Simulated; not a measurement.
# B, a composed functional: a self-consistent calculation at fixed positions

Program: an electronic-structure code (development build), plane waves with its own PAW datasets. The cell is a known structure type with other elements put in, then strained and with its atoms displaced. It was generated, and needn't be a real material.

## Input

Lengths are in Å, energies in eV and positions fractional. Keys for the starting density, mixing and convergence are left out.

```yaml
crystal:
  lattice:
    - [-1.17655, 1.167179, 1.152931]
    - [1.190118, -1.199619, 1.19894]
    - [1.155719, 1.178788, -1.185372]
  atoms:
    - { symbol: B, position: [0.027605, 0.014328, 0.925528] }
kpoints:
  mp_grid: { grid: [11, 10, 11], shift: [0.5, 0.5, 0.0] }
magnetization:
  spin_polarized: false
scf:
  occupations: { method: fermi_dirac, width: 0.0548 }
  lower_state_search: "off"
hamiltonian:
  pseudopotentials: { kind: paw }
  xc: { exchange: rpw86, correlation: pbe }
basis:
  ecutwfc: 420
```

## Result

- Free energy: -156.6908 eV per cell, -156.6908 eV per atom (its zero depends on the PAW datasets)
- Energy extrapolated to zero smearing: -156.6895 eV per cell
- Valence electrons: 3
- k-points at the start of the run: 605
- Spin: not polarised

Electrons near each atom are the smooth valence density's integral over a sphere (radii in Å: B 1.15). The spheres may overlap, only waves up to 11 Å⁻¹ are summed, and the values aren't ionic charges.

| Atom | Electrons |
|---|---|
| B 1 | 3.02 |

Long-wave Fourier components of the smooth valence density, as its integral over the cell times exp(-iG·r), in electrons:

| h k l | d, Å | Re | Im |
|---|---|---|---|
| 0 1 -1 | 1.684 | 0.15 | -0.09 |
| 1 -1 0 | 1.673 | 0.16 | -0.01 |
| 0 1 0 | 1.670 | 0.15 | -0.01 |
| 1 0 -1 | 1.651 | 0.10 | -0.08 |
| 0 0 1 | 1.644 | 0.11 | 0.05 |
| 1 0 0 | 1.638 | 0.11 | -0.02 |
| 1 1 -1 | 1.175 | -0.04 | 0.04 |
| 1 -1 -1 | 1.173 | -0.05 | 0.03 |
| 1 -1 1 | 1.173 | -0.05 | -0.02 |
| 0 2 -1 | 0.975 | -0.03 | 0.02 |
| 1 -2 1 | 0.974 | -0.03 | -0.02 |
| 1 -2 0 | 0.972 | -0.04 | 0.00 |
| 1 1 -2 | 0.961 | -0.01 | 0.04 |
| 0 1 -2 | 0.959 | -0.02 | 0.03 |

This state isn't known to be the ground state.
